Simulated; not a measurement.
# Mn12Zn4N4, a composed functional: a self-consistent calculation at fixed positions

Program: an electronic-structure code (development build), plane waves with its own PAW datasets. The cell is disordered. It was generated, and needn't be a real material.

## Input

Lengths are in Å, energies in eV and positions fractional. Keys for the starting density, mixing and convergence are left out.

```yaml
crystal:
  lattice:
    - [5.972323, -0.546902, -1.151137]
    - [0.417655, 6.58221, 0.295635]
    - [-0.655458, 0.04695, 6.510562]
  atoms:
    - { symbol: Mn, position: [0.905252, 0.17462, 0.497678] }
    - { symbol: Mn, position: [0.274007, 0.499129, 0.57769] }
    - { symbol: Mn, position: [0.189428, 0.252548, 0.852569] }
    - { symbol: Mn, position: [0.626801, 0.448169, 0.475384] }
    - { symbol: Mn, position: [0.496905, 0.089737, 0.296488] }
    - { symbol: Mn, position: [0.252932, 0.772838, 0.2646] }
    - { symbol: Mn, position: [0.063464, 0.825514, 0.550101] }
    - { symbol: Mn, position: [0.911358, 0.553439, 0.281542] }
    - { symbol: Mn, position: [0.761243, 0.898611, 0.148438] }
    - { symbol: Mn, position: [0.238336, 0.651363, 0.906577] }
    - { symbol: Mn, position: [0.245787, 0.395761, 0.207391] }
    - { symbol: Mn, position: [0.54147, 0.838426, 0.639218] }
    - { symbol: Zn, position: [0.310334, 0.135804, 0.564184] }
    - { symbol: Zn, position: [0.677981, 0.165135, 0.794733] }
    - { symbol: Zn, position: [0.763955, 0.599273, 0.898555] }
    - { symbol: Zn, position: [0.607572, 0.34183, 0.067115] }
    - { symbol: "N", position: [0.054437, 0.960231, 0.890663] }
    - { symbol: "N", position: [0.394265, 0.997909, 0.973454] }
    - { symbol: "N", position: [0.984513, 0.175039, 0.203057] }
    - { symbol: "N", position: [0.967476, 0.467985, 0.661691] }
kpoints:
  mp_grid: { grid: [3, 3, 3], shift: [0.5, 0.5, 0.0] }
magnetization:
  spin_polarized: false
scf:
  occupations: { method: gaussian, width: 0.0409 }
  lower_state_search: "off"
hamiltonian:
  pseudopotentials: { kind: paw }
  xc:
    exchange: { pbe: { weight: 1.0, kappa: 0.558, mu: 0.1409 } }
    correlation: pbesol
basis:
  ecutwfc: 420
```

## Result

- Free energy: -61129.5695 eV per cell, -3056.4785 eV per atom (its zero depends on the PAW datasets)
- Energy extrapolated to zero smearing: -61129.5505 eV per cell
- Valence electrons: 248
- k-points at the start of the run: 14
- Spin: not polarised

Electrons near each atom are the smooth valence density's integral over a sphere (radii in Å: Mn 1.40, Zn 1.40, N 1.02). The spheres may overlap, only waves up to 11 Å⁻¹ are summed, and the values aren't ionic charges.

| Atom | Electrons |
|---|---|
| Mn 1 | 14.76 |
| Mn 2 | 14.92 |
| Mn 3 | 14.93 |
| Mn 4 | 14.65 |
| Mn 5 | 14.80 |
| Mn 6 | 14.49 |
| Mn 7 | 14.54 |
| Mn 8 | 14.76 |
| Mn 9 | 14.33 |
| Mn 10 | 14.47 |
| Mn 11 | 14.84 |
| Mn 12 | 14.42 |
| Zn 13 | 11.94 |
| Zn 14 | 11.47 |
| Zn 15 | 11.48 |
| Zn 16 | 11.70 |
| N 17 | 4.43 |
| N 18 | 4.54 |
| N 19 | 4.50 |
| N 20 | 4.69 |

Long-wave Fourier components of the smooth valence density, as its integral over the cell times exp(-iG·r), in electrons:

| h k l | d, Å | Re | Im |
|---|---|---|---|
| 0 1 0 | 6.593 | -9.95 | -9.06 |
| 0 0 1 | 6.266 | -18.9 | -7.04 |
| 1 0 0 | 5.850 | -2.54 | -16.3 |
| 1 0 -1 | 5.054 | -10.1 | 6.39 |
| 0 1 1 | 4.628 | -1.26 | 5.55 |
| 0 1 -1 | 4.461 | -4.18 | 0.23 |
| 1 -1 0 | 4.429 | -14.8 | -1.89 |
| 1 1 0 | 4.325 | -4.34 | 18.1 |
| 1 -1 -1 | 4.112 | 15.4 | -7.52 |
| 1 1 -1 | 3.917 | -23.8 | 4.77 |
| 1 0 1 | 3.773 | 3.90 | 4.12 |
| 0 2 0 | 3.297 | -2.10 | -2.62 |
| 1 1 1 | 3.284 | 2.15 | 12.1 |
| 1 -1 1 | 3.265 | -5.67 | 10.2 |

This state isn't known to be the ground state.
